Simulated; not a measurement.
# Si2, r2SCAN: a self-consistent calculation at fixed positions

Program: an electronic-structure code (development build), plane waves with its own PAW datasets. The cell is a crystal's, with a point defect. It was generated, and needn't be a real material.

## Input

Lengths are in Å, energies in eV and positions fractional. Keys for the starting density, mixing and convergence are left out.

```yaml
crystal:
  lattice:
    - [-0.009989, 3.174943, 0.076782]
    - [3.064223, -0.009939, 0.124694]
    - [1.3741, 1.48876, -3.761784]
  atoms:
    - { symbol: Si, position: [0.403472, 0.332228, 0.328461] }
    - { symbol: Si, position: [0.624753, 0.640163, 0.738492] }
kpoints:
  mp_grid: { grid: [6, 6, 5], shift: [0.0, 0.5, 0.5] }
magnetization:
  spin_polarized: false
scf:
  occupations: { method: fermi_dirac, width: 0.038 }
  lower_state_search: "off"
hamiltonian:
  pseudopotentials: { kind: paw }
  xc: r2scan
basis:
  ecutwfc: 500
```

## Result

- Free energy: -1276.2912 eV per cell, -638.1456 eV per atom (its zero depends on the PAW datasets)
- Energy extrapolated to zero smearing: -1276.2880 eV per cell
- Valence electrons: 8
- k-points at the start of the run: 90
- Spin: not polarised

Electrons near each atom are the smooth valence density's integral over a sphere (radii in Å: Si 1.40). The spheres may overlap, only waves up to 11 Å⁻¹ are summed, and the values aren't ionic charges.

| Atom | Electrons |
|---|---|
| Si 1 | 3.24 |
| Si 2 | 3.24 |

Long-wave Fourier components of the smooth valence density, as its integral over the cell times exp(-iG·r), in electrons:

| h k l | d, Å | Re | Im |
|---|---|---|---|
| 0 0 1 | 3.850 | -0.97 | 0.21 |
| 1 0 0 | 2.985 | -1.55 | 0.14 |
| 0 1 0 | 2.923 | -1.07 | -0.09 |
| 1 0 1 | 2.884 | -0.65 | 0.20 |
| 0 1 1 | 2.766 | -0.96 | 0.12 |
| 1 -1 0 | 2.211 | 0.43 | -0.08 |
| 1 1 1 | 2.191 | 0.38 | -0.08 |
| 1 0 -1 | 2.045 | 0.05 | 0.01 |
| 1 1 0 | 1.984 | 0.07 | 0.00 |
| 1 0 2 | 1.949 | -0.16 | 0.09 |
| 1 -1 1 | 1.938 | 0.11 | -0.04 |
| 0 0 2 | 1.925 | 0.27 | -0.12 |
| 1 -1 -1 | 1.898 | 0.07 | 0.00 |
| 0 1 2 | 1.892 | -0.20 | 0.07 |

This state isn't known to be the ground state.
